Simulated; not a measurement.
# TeSb2Br6, PBE: a self-consistent calculation at fixed positions

Program: an electronic-structure code (development build), plane waves with its own PAW datasets. The cell is a known structure type with other elements put in, at an estimated volume. It was generated, and needn't be a real material.

## Input

Lengths are in Å, energies in eV and positions fractional. Keys for the starting density, mixing and convergence are left out.

```yaml
crystal:
  lattice:
    - [0.0, 5.308197, 5.308197]
    - [5.308197, 0.0, 5.308197]
    - [5.308197, 5.308197, 0.0]
  atoms:
    - { symbol: Te, position: [0.0, 0.0, 0.0] }
    - { symbol: Sb, position: [0.25, 0.25, 0.25] }
    - { symbol: Sb, position: [0.75, 0.75, 0.75] }
    - { symbol: Br, position: [0.755, 0.245, 0.245] }
    - { symbol: Br, position: [0.245, 0.755, 0.245] }
    - { symbol: Br, position: [0.245, 0.755, 0.755] }
    - { symbol: Br, position: [0.755, 0.245, 0.755] }
    - { symbol: Br, position: [0.245, 0.245, 0.755] }
    - { symbol: Br, position: [0.755, 0.755, 0.245] }
kpoints:
  mp_grid: { grid: [3, 3, 3], shift: [0.0, 0.0, 0.0] }
magnetization:
  spin_polarized: false
scf:
  occupations: { method: fermi_dirac }
  lower_state_search: "off"
hamiltonian:
  pseudopotentials: { kind: paw }
  xc: pbe
basis:
  ecutwfc: 420
```

## Result

- Free energy: -36646.0903 eV per cell, -4071.7878 eV per atom (its zero depends on the PAW datasets)
- Energy extrapolated to zero smearing: -36645.9219 eV per cell
- Valence electrons: 88
- k-points at the start of the run: 4
- Spin: not polarised

Electrons near each atom are the smooth valence density's integral over a sphere (radii in Å: Te 1.40, Sb 1.40, Br 1.40). The spheres may overlap, only waves up to 11 Å⁻¹ are summed, and the values aren't ionic charges.

| Atom | Electrons |
|---|---|
| Te 1 | 14.04 |
| Sb 2 | 12.67 |
| Sb 3 | 12.67 |
| Br 4 | 6.03 |
| Br 5 | 6.03 |
| Br 6 | 6.03 |
| Br 7 | 6.03 |
| Br 8 | 6.03 |
| Br 9 | 6.03 |

Long-wave Fourier components of the smooth valence density, as its integral over the cell times exp(-iG·r), in electrons:

| h k l | d, Å | Re | Im |
|---|---|---|---|
| 0 0 1 | 6.129 | 14.6 | 0.00 |
| 0 1 0 | 6.129 | 14.6 | 0.00 |
| 1 0 0 | 6.129 | 14.6 | 0.00 |
| 1 1 1 | 6.129 | 14.6 | 0.00 |
| 0 1 1 | 5.308 | -0.89 | 0.00 |
| 1 0 1 | 5.308 | -0.89 | 0.00 |
| 1 1 0 | 5.308 | -0.89 | 0.00 |
| 0 1 -1 | 3.753 | 23.4 | 0.00 |
| 1 0 -1 | 3.753 | 23.4 | 0.00 |
| 1 1 2 | 3.753 | 23.4 | 0.00 |
| 1 -1 0 | 3.753 | 23.4 | 0.00 |
| 1 2 1 | 3.753 | 23.4 | 0.00 |
| 2 1 1 | 3.753 | 23.4 | 0.00 |
| 0 1 2 | 3.201 | 9.52 | 0.00 |

This state isn't known to be the ground state.
